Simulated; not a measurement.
# Li3BrOs, a composed functional: a self-consistent calculation at fixed positions

Program: an electronic-structure code (development build), plane waves with its own PAW datasets. The cell is a known structure type with other elements put in, at an estimated volume. It was generated, and needn't be a real material.

## Input

Lengths are in Å, energies in eV and positions fractional. Keys for the starting density, mixing and convergence are left out.

```yaml
crystal:
  lattice:
    - [4.17157046, 0.0, 0.0]
    - [0.0, 4.17157046, 0.0]
    - [0.0, 0.0, 4.17157046]
  atoms:
    - { symbol: Li, position: [0.5, 0.0, 0.0] }
    - { symbol: Li, position: [0.0, 0.5, 0.0] }
    - { symbol: Li, position: [0.0, 0.0, 0.5] }
    - { symbol: Br, position: [0.5, 0.5, 0.5] }
    - { symbol: Os, position: [0.0, 0.0, 0.0] }
kpoints:
  mp_grid: { grid: [4, 4, 4], shift: [0.5, 0.5, 0.5] }
magnetization:
  spin_polarized: false
scf:
  occupations: { method: gaussian, width: 0.1213 }
  lower_state_search: "off"
hamiltonian:
  pseudopotentials: { kind: paw }
  xc: { exchange: b88, correlation: pbe }
basis:
  ecutwfc: 420
```

## Result

- Free energy: -14826.8346 eV per cell, -2965.3669 eV per atom (its zero depends on the PAW datasets)
- Energy extrapolated to zero smearing: -14826.7965 eV per cell
- Valence electrons: 32
- k-points at the start of the run: 4
- Spin: not polarised

Electrons near each atom are the smooth valence density's integral over a sphere (radii in Å: Li 1.40, Br 1.40, Os 1.40). The spheres may overlap, only waves up to 11 Å⁻¹ are summed, and the values aren't ionic charges.

| Atom | Electrons |
|---|---|
| Li 1 | 4.06 |
| Li 2 | 4.06 |
| Li 3 | 4.06 |
| Br 4 | 5.97 |
| Os 5 | 15.22 |

Long-wave Fourier components of the smooth valence density, as its integral over the cell times exp(-iG·r), in electrons:

| h k l | d, Å | Re | Im |
|---|---|---|---|
| 0 0 1 | 4.172 | 9.85 | 0.00 |
| 0 1 0 | 4.172 | 9.85 | 0.00 |
| 1 0 0 | 4.172 | 9.85 | 0.00 |
| 0 1 1 | 2.950 | 9.99 | 0.00 |
| 0 1 -1 | 2.950 | 9.99 | 0.00 |
| 1 0 1 | 2.950 | 9.99 | 0.00 |
| 1 0 -1 | 2.950 | 9.99 | 0.00 |
| 1 1 0 | 2.950 | 9.99 | 0.00 |
| 1 -1 0 | 2.950 | 9.99 | 0.00 |
| 1 1 1 | 2.409 | 0.42 | 0.00 |
| 1 1 -1 | 2.409 | 0.42 | 0.00 |
| 1 -1 1 | 2.409 | 0.42 | 0.00 |
| 1 -1 -1 | 2.409 | 0.42 | 0.00 |
| 0 0 2 | 2.086 | 11.1 | 0.00 |

This state isn't known to be the ground state.
